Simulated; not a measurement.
# BSnF6, PBEsol with spin-orbit coupling: a self-consistent calculation at fixed positions

Program: an electronic-structure code (development build), plane waves with its own PAW datasets. The cell is a known structure type with other elements put in, then strained and with its atoms displaced. It was generated, and needn't be a real material.

## Input

Lengths are in Å, energies in eV and positions fractional. Keys for the starting density, mixing and convergence are left out.

```yaml
crystal:
  lattice:
    - [2.516179, 4.14379, 0.103082]
    - [-2.568076, 4.173753, 0.055915]
    - [-2.508777, 1.482977, 4.38683]
  atoms:
    - { symbol: B, position: [0.504136, 0.014914, 0.475874] }
    - { symbol: Sn, position: [0.061365, 0.922701, 0.040747] }
    - { symbol: F, position: [0.379402, 0.577857, 0.256973] }
    - { symbol: F, position: [0.046866, 0.135467, 0.28221] }
    - { symbol: F, position: [0.780799, 0.818106, 0.222591] }
    - { symbol: F, position: [0.575499, 0.421782, 0.760485] }
    - { symbol: F, position: [0.968271, 0.863158, 0.73885] }
    - { symbol: F, position: [0.210576, 0.205216, 0.743021] }
kpoints:
  mp_grid: { grid: [4, 5, 4], shift: [0.0, 0.5, 0.5] }
magnetization:
  noncollinear: true
  spin_orbit: true
scf:
  occupations: { method: fermi_dirac }
hamiltonian:
  pseudopotentials: { kind: paw_fr }
  xc: pbesol
basis:
  ecutwfc: 420
```

## Result

- Free energy: -10895.6271 eV per cell, -1361.9534 eV per atom (its zero depends on the PAW datasets)
- Energy extrapolated to zero smearing: -10895.5684 eV per cell
- Valence electrons: 59
- k-points at the start of the run: 40
- Spin: spinor wavefunctions, with every site's spin moment under 0.01 μB

Electrons near each atom are the smooth valence density's integral over a sphere (radii in Å: B 1.15, Sn 1.40, F 0.96). The spheres may overlap, only waves up to 11 Å⁻¹ are summed, and the values aren't ionic charges.

| Atom | Electrons |
|---|---|
| B 1 | 1.68 |
| Sn 2 | 15.30 |
| F 3 | 7.16 |
| F 4 | 6.67 |
| F 5 | 6.80 |
| F 6 | 6.59 |
| F 7 | 6.74 |
| F 8 | 6.71 |

Long-wave Fourier components of the smooth valence density, as its integral over the cell times exp(-iG·r), in electrons:

| h k l | d, Å | Re | Im |
|---|---|---|---|
| 0 0 1 | 4.381 | 7.48 | -2.48 |
| 0 1 1 | 4.144 | 15.3 | 2.85 |
| 1 0 0 | 4.142 | 12.3 | -5.54 |
| 1 1 0 | 3.920 | 15.4 | 3.05 |
| 0 1 0 | 3.628 | 10.8 | 3.86 |
| 1 1 1 | 3.575 | 6.49 | 0.40 |
| 1 0 -1 | 3.547 | 6.79 | 0.87 |
| 1 0 1 | 2.660 | 6.79 | -2.97 |
| 0 1 2 | 2.629 | 10.3 | -0.83 |
| 1 -1 -1 | 2.542 | -9.53 | -5.88 |
| 1 1 -1 | 2.531 | 8.32 | 3.18 |
| 1 2 1 | 2.446 | -4.09 | 3.45 |
| 2 1 0 | 2.420 | -4.45 | -4.03 |
| 1 1 2 | 2.261 | 2.52 | -1.30 |

A later search on this cell and these settings reached a state 6.4 meV per atom lower, so the state above isn't the ground state.
